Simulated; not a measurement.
# Ir4Tm2, r2SCAN: a self-consistent calculation at fixed positions

Program: an electronic-structure code (development build), plane waves with its own PAW datasets. The cell is a known structure type with other elements put in, then strained and with its atoms displaced. It was generated, and needn't be a real material.

## Input

Lengths are in Å, energies in eV and positions fractional. Keys for the starting density, mixing and convergence are left out.

```yaml
crystal:
  lattice:
    - [-0.003945, 3.693721, 3.696647]
    - [3.66035, 0.014599, 3.678103]
    - [3.678613, 3.693441, -0.003664]
  atoms:
    - { symbol: Ir, position: [0.627604, 0.623105, 0.62373] }
    - { symbol: Ir, position: [0.136595, 0.606378, 0.648523] }
    - { symbol: Ir, position: [0.636585, 0.641629, 0.134786] }
    - { symbol: Ir, position: [0.622964, 0.122772, 0.657708] }
    - { symbol: Tm, position: [0.99928, 0.014379, 0.9862] }
    - { symbol: Tm, position: [0.23525, 0.245002, 0.262724] }
kpoints:
  mp_grid: { grid: [4, 4, 4], shift: [0.5, 0.0, 0.0] }
magnetization:
  spin_polarized: false
scf:
  occupations: { method: fermi_dirac, width: 0.1261 }
  lower_state_search: standard
hamiltonian:
  pseudopotentials: { kind: paw }
  xc: r2scan
basis:
  ecutwfc: 500
```

## Result

- Free energy: -73643.0370 eV per cell, -12273.8395 eV per atom (its zero depends on the PAW datasets)
- Energy extrapolated to zero smearing: -73642.5289 eV per cell
- Valence electrons: 114
- k-points at the start of the run: 32
- Spin: not polarised

Electrons near each atom are the smooth valence density's integral over a sphere (radii in Å: Ir 1.40, Tm 1.40). The spheres may overlap, only waves up to 11 Å⁻¹ are summed, and the values aren't ionic charges.

| Atom | Electrons |
|---|---|
| Ir 1 | 16.40 |
| Ir 2 | 16.38 |
| Ir 3 | 16.39 |
| Ir 4 | 16.41 |
| Tm 5 | 21.04 |
| Tm 6 | 21.05 |

Long-wave Fourier components of the smooth valence density, as its integral over the cell times exp(-iG·r), in electrons:

| h k l | d, Å | Re | Im |
|---|---|---|---|
| 1 0 0 | 4.261 | 2.11 | -0.14 |
| 0 0 1 | 4.260 | 1.65 | 3.64 |
| 1 1 1 | 4.255 | -4.79 | 5.57 |
| 0 1 0 | 4.232 | 0.88 | -2.24 |
| 1 1 0 | 3.689 | -2.92 | -3.51 |
| 1 0 1 | 3.686 | 1.74 | 1.21 |
| 0 1 1 | 3.671 | 4.10 | 0.42 |
| 2 1 1 | 2.613 | 28.2 | -0.36 |
| 1 0 -1 | 2.610 | 28.2 | 2.39 |
| 1 1 2 | 2.606 | 28.1 | -2.13 |
| 0 1 -1 | 2.602 | 28.2 | -0.18 |
| 1 -1 0 | 2.596 | 28.6 | 3.91 |
| 1 2 1 | 2.595 | 28.1 | -1.67 |
| 2 1 0 | 2.229 | 21.2 | 19.4 |

This state isn't known to be the ground state.
